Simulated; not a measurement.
# Au2Bi4La2, a composed functional: a self-consistent calculation at fixed positions

Program: an electronic-structure code (development build), plane waves with its own PAW datasets. The cell is a known structure type with other elements put in, then strained and with its atoms displaced. It was generated, and needn't be a real material.

## Input

Lengths are in Å, energies in eV and positions fractional. Keys for the starting density, mixing and convergence are left out.

```yaml
crystal:
  lattice:
    - [4.631839, 0.060039, -0.053548]
    - [0.060039, 4.493818, 0.017623]
    - [-0.125928, 0.041444, 11.041831]
  atoms:
    - { symbol: Au, position: [0.718118, 0.210549, 0.003063] }
    - { symbol: Au, position: [0.222523, 0.770559, 0.988624] }
    - { symbol: Bi, position: [0.264988, 0.321962, 0.192667] }
    - { symbol: Bi, position: [0.683964, 0.74582, 0.803369] }
    - { symbol: La, position: [0.249338, 0.21994, 0.72371] }
    - { symbol: La, position: [0.717183, 0.73437, 0.216829] }
    - { symbol: Bi, position: [0.751543, 0.256465, 0.506157] }
    - { symbol: Bi, position: [0.266088, 0.751738, 0.487187] }
kpoints:
  mp_grid: { grid: [3, 3, 1], shift: [0, 0, 0] }
magnetization:
  spin_polarized: false
scf:
  occupations: { method: fermi_dirac, width: 0.0149 }
hamiltonian:
  pseudopotentials: { kind: paw }
  xc:
    exchange: pbe
    correlation: pbe
    exx: { coeff: 0.246, omega: 0.301 }
basis:
  ecutwfc: 420
```

## Result

The hybrid ran on the mesh above. Its free energy and density were then corrected to a 4×4×2 mesh, by adding the change that a PBE run showed between the two meshes.

- Free energy: -88418.6087 eV per cell, -11052.3261 eV per atom (its zero depends on the PAW datasets)
- Valence electrons: 120
- k-points at the start of the run: 5
- Spin: not polarised

Electrons near each atom are the smooth valence density's integral over a sphere (radii in Å: Au 1.40, Bi 1.40, La 1.40). The spheres may overlap, only waves up to 11 Å⁻¹ are summed, and the values aren't ionic charges.

| Atom | Electrons |
|---|---|
| Au 1 | 17.75 |
| Au 2 | 17.75 |
| Bi 3 | 12.99 |
| Bi 4 | 12.93 |
| La 5 | 8.19 |
| La 6 | 8.21 |
| Bi 7 | 12.86 |
| Bi 8 | 12.86 |

Long-wave Fourier components of the smooth valence density, as its integral over the cell times exp(-iG·r), in electrons:

| h k l | d, Å | Re | Im |
|---|---|---|---|
| 0 0 1 | 11.039 | 18.3 | 0.57 |
| 0 0 2 | 5.520 | 23.5 | -3.48 |
| 1 0 0 | 4.630 | -8.40 | -1.08 |
| 0 1 0 | 4.493 | 0.87 | 1.51 |
| 1 0 -1 | 4.305 | 5.38 | 3.21 |
| 1 0 1 | 4.235 | -8.34 | 0.16 |
| 0 1 1 | 4.173 | -3.14 | 8.57 |
| 0 1 -1 | 4.149 | 10.7 | -3.10 |
| 0 0 3 | 3.680 | -8.88 | -0.08 |
| 1 0 -2 | 3.588 | 9.88 | 1.79 |
| 1 0 2 | 3.507 | -3.04 | -0.35 |
| 0 1 2 | 3.498 | -7.81 | 1.74 |
| 0 1 -2 | 3.470 | 22.5 | -3.33 |
| 1 1 0 | 3.268 | 17.4 | 3.18 |

This state isn't known to be the ground state.
